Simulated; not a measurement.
# YF6Pd, PBE: a self-consistent calculation at fixed positions

Program: an electronic-structure code (development build), plane waves with its own PAW datasets. The cell is a known structure type with other elements put in, then strained and with its atoms displaced. It was generated, and needn't be a real material.

## Input

Lengths are in Å, energies in eV and positions fractional. Keys for the starting density, mixing and convergence are left out.

```yaml
crystal:
  lattice:
    - [2.592608, 4.591823, 0.165575]
    - [-2.380308, 4.469252, 0.04103]
    - [-2.334369, 1.560666, 4.973184]
  atoms:
    - { symbol: "Y", position: [0.509702, 0.989499, 0.511747] }
    - { symbol: F, position: [0.254414, 0.836114, 0.786759] }
    - { symbol: F, position: [0.90329, 0.466419, 0.777451] }
    - { symbol: F, position: [0.627113, 0.132499, 0.784036] }
    - { symbol: F, position: [0.750004, 0.15196, 0.216307] }
    - { symbol: F, position: [0.11015, 0.536778, 0.209081] }
    - { symbol: F, position: [0.352973, 0.88231, 0.206738] }
    - { symbol: Pd, position: [0.008399, 0.984548, 0.002988] }
kpoints:
  mp_grid: { grid: [4, 5, 4], shift: [0.0, 0.5, 0.0] }
magnetization:
  spin_polarized: false
scf:
  occupations: { method: fermi_dirac }
  lower_state_search: "off"
hamiltonian:
  pseudopotentials: { kind: paw }
  xc: pbe
basis:
  ecutwfc: 420
```

## Result

- Free energy: -15674.2656 eV per cell, -1959.2832 eV per atom (its zero depends on the PAW datasets)
- Energy extrapolated to zero smearing: -15674.1882 eV per cell
- Valence electrons: 71
- k-points at the start of the run: 42
- Spin: not polarised

Electrons near each atom are the smooth valence density's integral over a sphere (radii in Å: Y 1.40, F 0.96, Pd 1.40). The spheres may overlap, only waves up to 11 Å⁻¹ are summed, and the values aren't ionic charges.

| Atom | Electrons |
|---|---|
| Y 1 | 8.92 |
| F 2 | 6.81 |
| F 3 | 6.76 |
| F 4 | 6.73 |
| F 5 | 6.78 |
| F 6 | 6.81 |
| F 7 | 6.75 |
| Pd 8 | 18.56 |

Long-wave Fourier components of the smooth valence density, as its integral over the cell times exp(-iG·r), in electrons:

| h k l | d, Å | Re | Im |
|---|---|---|---|
| 0 0 1 | 4.993 | 15.9 | 0.48 |
| 1 0 0 | 4.332 | 8.48 | -1.22 |
| 1 1 0 | 4.279 | 10.2 | 1.27 |
| 0 1 1 | 4.085 | 8.89 | 0.68 |
| 1 1 1 | 3.949 | 24.7 | -0.61 |
| 0 1 0 | 3.741 | 22.8 | 1.65 |
| 1 0 -1 | 3.718 | 23.8 | -0.85 |
| 1 0 1 | 2.956 | 12.6 | -2.63 |
| 1 1 -1 | 2.825 | 13.0 | 1.70 |
| 0 1 2 | 2.788 | 13.7 | 0.82 |
| 2 1 0 | 2.632 | 0.34 | -1.00 |
| 1 1 2 | 2.549 | 4.21 | 0.58 |
| 1 2 1 | 2.526 | 0.40 | 1.27 |
| 0 0 2 | 2.497 | -12.5 | -2.07 |

This state isn't known to be the ground state.
